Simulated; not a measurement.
# Er2B4, PBE +U: a self-consistent calculation at fixed positions

Program: an electronic-structure code (development build), plane waves with its own PAW datasets. The cell matches entry 1510665 of the Crystallography Open Database, at 1.033 times its volume per atom.

## Input

Lengths are in Å, energies in eV and positions fractional. Keys for the starting density, mixing and convergence are left out.

```yaml
crystal:
  lattice:
    - [1.65800124, 2.87173902, 0.0]
    - [-1.65800124, 2.87173902, 3.83160042]
    - [3.31600247, 0.0, 3.83160042]
  atoms:
    - { symbol: Er, position: [0.0, 0.0, 0.0], spin: 3.0 }
    - { symbol: Er, position: [0.5, 0.5, 0.5], spin: 3.0 }
    - { symbol: B, position: [0.25, 0.4167, 0.0833] }
    - { symbol: B, position: [0.75, 0.9167, 0.5833] }
    - { symbol: B, position: [0.24995, 0.08335, 0.41665] }
    - { symbol: B, position: [0.74995, 0.58335, 0.91665] }
kpoints:
  mp_grid: { grid: [6, 4, 4], shift: [0.5, 0.0, 0.0] }
magnetization:
  spin_polarized: true
scf:
  occupations: { method: gaussian, width: 0.1561 }
hamiltonian:
  pseudopotentials: { kind: paw }
  xc: pbe
  hubbard:
    projectors: all-electron-ortho-atomic
    sites: [{ species: Er, l: f, u_eff: 6.47 }]
basis:
  ecutwfc: 420
```

## Result

- Free energy: -24800.1734 eV per cell, -4133.3622 eV per atom (its zero depends on the PAW datasets)
- Energy extrapolated to zero smearing: -24800.1621 eV per cell
- Valence electrons: 56
- k-points at the start of the run: 48 (the crystal's symmetry wasn't imposed)
- Spin: collinear
- Total spin moment of the cell: about 6.1 μB

Electrons near each atom are the smooth valence density's integral over a sphere (radii in Å: Er 1.40, B 1.15). The spheres may overlap, only waves up to 11 Å⁻¹ are summed, and the values aren't ionic charges. The spin moments are the program's own, from other spheres that don't overlap.

| Atom | Electrons | Spin moment, μB |
|---|---|---|
| Er 1 | 20.04 | 3.02 |
| Er 2 | 20.04 | 3.02 |
| B 3 | 2.92 | -0.01 |
| B 4 | 2.92 | -0.01 |
| B 5 | 2.92 | -0.01 |
| B 6 | 2.92 | -0.01 |

Long-wave Fourier components of the smooth valence density, as its integral over the cell times exp(-iG·r), in electrons:

| h k l | d, Å | Re | Im |
|---|---|---|---|
| 0 1 1 | 3.832 | 25.5 | 0.00 |
| 1 0 1 | 2.872 | 25.2 | 0.00 |
| 0 1 -1 | 2.872 | 25.2 | 0.00 |
| 1 1 0 | 2.872 | 25.2 | 0.00 |
| 1 -1 0 | 2.298 | 24.9 | 0.00 |
| 0 2 0 | 2.298 | 24.9 | 0.00 |
| 1 1 2 | 2.298 | 24.9 | 0.00 |
| 0 0 2 | 2.298 | 24.9 | 0.00 |
| 1 0 -1 | 2.298 | 24.9 | 0.00 |
| 1 2 1 | 2.298 | 24.9 | 0.00 |
| 0 2 2 | 1.916 | 20.5 | 0.00 |
| 1 -1 2 | 1.658 | 16.0 | 0.00 |
| 2 1 1 | 1.658 | 16.0 | 0.00 |
| 1 2 -1 | 1.658 | 16.0 | 0.00 |

This state isn't known to be the ground state. An open f shell has many self-consistent states, and a run often ends in a higher one.
